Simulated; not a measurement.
# B2S2Zr2, a composed functional: a self-consistent calculation at fixed positions

Program: an electronic-structure code (development build), plane waves with its own PAW datasets. The cell is a known structure type with other elements put in, at an estimated volume. It was generated, and needn't be a real material.

## Input

Lengths are in Å, energies in eV and positions fractional. Keys for the starting density, mixing and convergence are left out.

```yaml
crystal:
  lattice:
    - [3.353664, 0.0, 0.0]
    - [0.0, 3.353664, 0.0]
    - [0.0, 0.0, 7.623681]
  atoms:
    - { symbol: B, position: [0.0, 0.0, 0.0] }
    - { symbol: B, position: [0.5, 0.5, 0.0] }
    - { symbol: S, position: [0.0, 0.5, 0.622] }
    - { symbol: S, position: [0.5, 0.0, 0.378] }
    - { symbol: Zr, position: [0.0, 0.5, 0.271] }
    - { symbol: Zr, position: [0.5, 0.0, 0.729] }
kpoints:
  mp_grid: { grid: [5, 5, 3], shift: [0.5, 0.5, 0.5] }
magnetization:
  spin_polarized: false
scf:
  occupations: { method: fermi_dirac }
  lower_state_search: "off"
hamiltonian:
  pseudopotentials: { kind: paw }
  xc: { exchange: { pbe: 0.66, b88: 0.34 }, correlation: lyp }
basis:
  ecutwfc: 420
```

## Result

- Free energy: -10497.3299 eV per cell, -1749.5550 eV per atom (its zero depends on the PAW datasets)
- Energy extrapolated to zero smearing: -10497.2873 eV per cell
- Valence electrons: 42
- k-points at the start of the run: 12
- Spin: not polarised

Electrons near each atom are the smooth valence density's integral over a sphere (radii in Å: B 1.15, S 1.32, Zr 1.40). The spheres may overlap, only waves up to 11 Å⁻¹ are summed, and the values aren't ionic charges.

| Atom | Electrons |
|---|---|
| B 1 | 2.44 |
| B 2 | 2.44 |
| S 3 | 5.75 |
| S 4 | 5.75 |
| Zr 5 | 10.29 |
| Zr 6 | 10.29 |

Long-wave Fourier components of the smooth valence density, as its integral over the cell times exp(-iG·r), in electrons:

| h k l | d, Å | Re | Im |
|---|---|---|---|
| 0 0 1 | 7.624 | -4.99 | 0.00 |
| 0 0 2 | 3.812 | -10.6 | 0.00 |
| 0 1 1 | 3.070 | 0.00 | 8.21 |
| 0 1 -1 | 3.070 | 0.00 | -8.21 |
| 1 0 1 | 3.070 | 0.00 | -8.21 |
| 1 0 -1 | 3.070 | 0.00 | 8.21 |
| 0 0 3 | 2.541 | 8.01 | 0.00 |
| 0 1 2 | 2.518 | 0.00 | 1.28 |
| 0 1 -2 | 2.518 | 0.00 | -1.28 |
| 1 0 2 | 2.518 | 0.00 | -1.28 |
| 1 0 -2 | 2.518 | 0.00 | 1.28 |
| 1 1 0 | 2.371 | -10.1 | 0.00 |
| 1 -1 0 | 2.371 | -10.1 | 0.00 |
| 1 1 1 | 2.264 | 4.57 | 0.00 |

This state isn't known to be the ground state.
